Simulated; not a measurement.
# Er2Ge2Pt2, PBE: a self-consistent calculation at fixed positions

Program: an electronic-structure code (development build), plane waves with its own PAW datasets. The cell is a known structure type with other elements put in, then strained and with its atoms displaced. It was generated, and needn't be a real material.

## Input

Lengths are in Å, energies in eV and positions fractional. Keys for the starting density, mixing and convergence are left out.

```yaml
crystal:
  lattice:
    - [-2.191374, 3.625801, 3.780725]
    - [4.377079, -0.005586, 0.002077]
    - [2.182098, 3.61417, -3.774944]
  atoms:
    - { symbol: Er, position: [0.220061, 0.715884, 0.793051] }
    - { symbol: Er, position: [0.624871, 0.623826, 0.358855] }
    - { symbol: Ge, position: [0.615888, 0.329191, 0.949273] }
    - { symbol: Ge, position: [0.054983, 0.338494, 0.372985] }
    - { symbol: Pt, position: [0.187391, 0.972051, 0.216921] }
    - { symbol: Pt, position: [0.792605, 0.025528, 0.796478] }
kpoints:
  mp_grid: { grid: [4, 5, 4], shift: [0.0, 0.5, 0.0] }
magnetization:
  spin_polarized: false
scf:
  occupations: { method: fermi_dirac }
  lower_state_search: "off"
hamiltonian:
  pseudopotentials: { kind: paw }
  xc: pbe
basis:
  ecutwfc: 420
```

## Result

- Free energy: -57814.0769 eV per cell, -9635.6795 eV per atom (its zero depends on the PAW datasets)
- Energy extrapolated to zero smearing: -57813.5089 eV per cell
- Valence electrons: 108
- k-points at the start of the run: 42
- Spin: not polarised

Electrons near each atom are the smooth valence density's integral over a sphere (radii in Å: Er 1.40, Ge 1.40, Pt 1.40). The spheres may overlap, only waves up to 11 Å⁻¹ are summed, and the values aren't ionic charges.

| Atom | Electrons |
|---|---|
| Er 1 | 20.05 |
| Er 2 | 20.02 |
| Ge 3 | 13.14 |
| Ge 4 | 13.20 |
| Pt 5 | 17.12 |
| Pt 6 | 17.08 |

Long-wave Fourier components of the smooth valence density, as its integral over the cell times exp(-iG·r), in electrons:

| h k l | d, Å | Re | Im |
|---|---|---|---|
| 1 0 0 | 5.232 | 2.41 | -0.55 |
| 0 0 1 | 5.224 | 3.70 | -1.70 |
| 0 1 0 | 3.789 | -0.55 | 9.22 |
| 1 -1 -1 | 3.786 | -0.23 | 13.2 |
| 1 0 -1 | 3.779 | -0.66 | -1.77 |
| 1 -1 0 | 3.750 | -0.61 | 0.60 |
| 0 1 1 | 3.741 | 5.88 | 2.21 |
| 1 0 1 | 3.620 | -8.28 | -0.54 |
| 2 -1 -1 | 2.662 | 16.6 | -9.66 |
| 0 1 -1 | 2.662 | 14.3 | -11.2 |
| 1 1 0 | 2.661 | 23.0 | -10.0 |
| 1 -1 -2 | 2.657 | 17.1 | -9.74 |
| 2 -1 0 | 2.620 | -19.4 | 34.4 |
| 1 -1 1 | 2.619 | -21.2 | -36.6 |

This state isn't known to be the ground state.
